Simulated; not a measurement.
# BrLaO4Bi2, a composed functional: a self-consistent calculation at fixed positions

Program: an electronic-structure code (development build), plane waves with its own PAW datasets. The cell is a known structure type with other elements put in, at an estimated volume, with no exact symmetry. It was generated, and needn't be a real material.

## Input

Lengths are in Å, energies in eV and positions fractional. Keys for the starting density, mixing and convergence are left out.

```yaml
crystal:
  lattice:
    - [3.75543856, -0.01961586, 0.1339053]
    - [-0.01961586, 3.81056727, -0.03577398]
    - [0.31655511, -0.08457051, 9.33541816]
  atoms:
    - { symbol: Br, position: [0.981653, 0.011241, 0.492528] }
    - { symbol: La, position: [0.016291, 0.984412, 0.998641] }
    - { symbol: O, position: [0.502942, 0.978658, 0.857819] }
    - { symbol: O, position: [0.027915, 0.499936, 0.849822] }
    - { symbol: O, position: [0.47964, 0.990859, 0.144529] }
    - { symbol: O, position: [0.024975, 0.524904, 0.140116] }
    - { symbol: Bi, position: [0.527364, 0.504892, 0.729747] }
    - { symbol: Bi, position: [0.475902, 0.502348, 0.264332] }
kpoints:
  mp_grid: { grid: [5, 5, 2], shift: [0.0, 0.5, 0.5] }
magnetization:
  spin_polarized: false
scf:
  occupations: { method: fermi_dirac }
  lower_state_search: "off"
hamiltonian:
  pseudopotentials: { kind: paw }
  xc:
    exchange: { pbe: { weight: 1.0, kappa: 1.191, mu: 0.1639 } }
    correlation: lyp
basis:
  ecutwfc: 420
```

## Result

- Free energy: -35785.2906 eV per cell, -4473.1613 eV per atom (its zero depends on the PAW datasets)
- Energy extrapolated to zero smearing: -35785.2906 eV per cell
- Valence electrons: 72
- k-points at the start of the run: 25
- Spin: not polarised

Electrons near each atom are the smooth valence density's integral over a sphere (radii in Å: Br 1.40, La 1.40, O 0.95, Bi 1.40). The spheres may overlap, only waves up to 11 Å⁻¹ are summed, and the values aren't ionic charges.

| Atom | Electrons |
|---|---|
| Br 1 | 6.11 |
| La 2 | 8.69 |
| O 3 | 5.79 |
| O 4 | 5.78 |
| O 5 | 5.79 |
| O 6 | 5.80 |
| Bi 7 | 12.83 |
| Bi 8 | 12.83 |

Long-wave Fourier components of the smooth valence density, as its integral over the cell times exp(-iG·r), in electrons:

| h k l | d, Å | Re | Im |
|---|---|---|---|
| 0 0 1 | 9.317 | 14.8 | -0.11 |
| 0 0 2 | 4.659 | -14.7 | -0.34 |
| 0 1 0 | 3.810 | -9.33 | 2.46 |
| 1 0 0 | 3.749 | -9.18 | -2.12 |
| 1 0 1 | 3.564 | 0.15 | -2.26 |
| 0 1 -1 | 3.549 | 3.63 | 2.23 |
| 0 1 1 | 3.505 | 3.91 | 1.40 |
| 1 0 -1 | 3.397 | 6.66 | -2.47 |
| 0 0 3 | 3.106 | -10.3 | -0.65 |
| 1 0 2 | 3.025 | 22.2 | 0.93 |
| 0 1 -2 | 2.975 | 21.9 | -1.44 |
| 0 1 2 | 2.924 | 22.2 | 0.51 |
| 1 0 -2 | 2.826 | 20.3 | -0.35 |
| 1 -1 0 | 2.685 | 2.51 | 0.99 |

This state isn't known to be the ground state.
